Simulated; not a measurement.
# ScPd3B, revPBE +U: a self-consistent calculation at fixed positions

Program: an electronic-structure code (development build), plane waves with its own PAW datasets. The cell is a known structure type with other elements put in, at an estimated volume. It was generated, and needn't be a real material.

## Input

Lengths are in Å, energies in eV and positions fractional. Keys for the starting density, mixing and convergence are left out.

```yaml
crystal:
  lattice:
    - [3.923103, 0.0, 0.0]
    - [0.0, 3.923103, 0.0]
    - [0.0, 0.0, 3.923103]
  atoms:
    - { symbol: Sc, position: [0.0, 0.0, 0.0] }
    - { symbol: Pd, position: [0.0, 0.5, 0.5] }
    - { symbol: Pd, position: [0.5, 0.0, 0.5] }
    - { symbol: Pd, position: [0.5, 0.5, 0.0] }
    - { symbol: B, position: [0.5, 0.5, 0.5] }
kpoints:
  mp_grid: { grid: [5, 5, 5], shift: [0.0, 0.0, 0.0] }
magnetization:
  spin_polarized: false
scf:
  occupations: { method: fermi_dirac }
  lower_state_search: "off"
hamiltonian:
  pseudopotentials: { kind: paw }
  xc: revpbe
  hubbard:
    projectors: all-electron-ortho-atomic
    sites: [{ species: Pd, l: d, u_eff: 3.98 }]
basis:
  ecutwfc: 420
```

## Result

- Free energy: -23226.9280 eV per cell, -4645.3856 eV per atom (its zero depends on the PAW datasets)
- Energy extrapolated to zero smearing: -23226.8689 eV per cell
- Valence electrons: 68
- k-points at the start of the run: 10
- Spin: not polarised

Electrons near each atom are the smooth valence density's integral over a sphere (radii in Å: Sc 1.40, Pd 1.40, B 1.15). The spheres may overlap, only waves up to 11 Å⁻¹ are summed, and the values aren't ionic charges.

| Atom | Electrons |
|---|---|
| Sc 1 | 9.71 |
| Pd 2 | 18.09 |
| Pd 3 | 18.09 |
| Pd 4 | 18.09 |
| B 5 | 4.08 |

Eigenvalues of the Hubbard occupation matrices (for one spin):

- Pd 2 4d: 0.89 0.93 0.93 0.96 0.96
- Pd 3 4d: 0.89 0.93 0.93 0.96 0.96
- Pd 4 4d: 0.89 0.93 0.93 0.96 0.96

Long-wave Fourier components of the smooth valence density, as its integral over the cell times exp(-iG·r), in electrons:

| h k l | d, Å | Re | Im |
|---|---|---|---|
| 0 0 1 | 3.923 | -8.09 | 0.00 |
| 0 1 0 | 3.923 | -8.09 | 0.00 |
| 1 0 0 | 3.923 | -8.09 | 0.00 |
| 0 1 1 | 2.774 | -3.94 | 0.00 |
| 0 1 -1 | 2.774 | -3.94 | 0.00 |
| 1 0 1 | 2.774 | -3.94 | 0.00 |
| 1 0 -1 | 2.774 | -3.94 | 0.00 |
| 1 1 0 | 2.774 | -3.94 | 0.00 |
| 1 -1 0 | 2.774 | -3.94 | 0.00 |
| 1 1 1 | 2.265 | 30.3 | 0.00 |
| 1 1 -1 | 2.265 | 30.3 | 0.00 |
| 1 -1 1 | 2.265 | 30.3 | 0.00 |
| 1 -1 -1 | 2.265 | 30.3 | 0.00 |
| 0 0 2 | 1.962 | 25.9 | 0.00 |

This state isn't known to be the ground state.
